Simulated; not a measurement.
# InAg2Tb, HSE06: a self-consistent calculation at fixed positions

Program: an electronic-structure code (development build), plane waves with its own PAW datasets. The cell matches entry 1509652 of the Crystallography Open Database, at 1.049 times its volume per atom.

## Input

Lengths are in Å, energies in eV and positions fractional. Keys for the starting density, mixing and convergence are left out.

```yaml
crystal:
  lattice:
    - [0.0, 3.522521, 3.522521]
    - [3.522521, 0.0, 3.522521]
    - [3.522521, 3.522521, 0.0]
  atoms:
    - { symbol: In, position: [0.0, 0.0, 0.0] }
    - { symbol: Ag, position: [0.25, 0.25, 0.25] }
    - { symbol: Ag, position: [0.75, 0.75, 0.75] }
    - { symbol: Tb, position: [0.5, 0.5, 0.5] }
kpoints:
  mp_grid: { grid: [3, 3, 3], shift: [0, 0, 0] }
magnetization:
  spin_polarized: false
scf:
  occupations: { method: fermi_dirac, width: 0.0102 }
hamiltonian:
  pseudopotentials: { kind: paw }
  xc: hse06
basis:
  ecutwfc: 420
```

## Result

The hybrid ran on the mesh above. Its free energy and density were then corrected to a 5×5×5 mesh, by adding the change that a PBE run showed between the two meshes.

- Free energy: -30729.2563 eV per cell, -7682.3141 eV per atom (its zero depends on the PAW datasets)
- Valence electrons: 70
- Spin: not polarised

Electrons near each atom are the smooth valence density's integral over a sphere (radii in Å: In 1.40, Ag 1.40, Tb 1.40). The spheres may overlap, only waves up to 11 Å⁻¹ are summed, and the values aren't ionic charges.

| Atom | Electrons |
|---|---|
| In 1 | 11.45 |
| Ag 2 | 18.13 |
| Ag 3 | 18.13 |
| Tb 4 | 16.66 |

Long-wave Fourier components of the smooth valence density, as its integral over the cell times exp(-iG·r), in electrons:

| h k l | d, Å | Re | Im |
|---|---|---|---|
| 0 1 0 | 4.067 | -4.46 | 0.00 |
| 1 0 0 | 4.067 | -4.46 | 0.00 |
| 0 0 1 | 4.067 | -4.46 | 0.00 |
| 1 1 1 | 4.067 | -4.48 | 0.00 |
| 1 1 0 | 3.522 | -6.67 | 0.00 |
| 0 1 1 | 3.522 | -6.67 | 0.00 |
| 1 0 1 | 3.522 | -6.67 | 0.00 |
| 0 1 -1 | 2.491 | 37.6 | 0.00 |
| 1 0 -1 | 2.491 | 37.6 | 0.00 |
| 1 -1 0 | 2.491 | 37.6 | 0.00 |
| 1 2 1 | 2.491 | 37.5 | 0.00 |
| 2 1 1 | 2.491 | 37.5 | 0.00 |
| 1 1 2 | 2.491 | 37.5 | 0.00 |
| 0 2 1 | 2.124 | -3.08 | 0.00 |

This state isn't known to be the ground state.
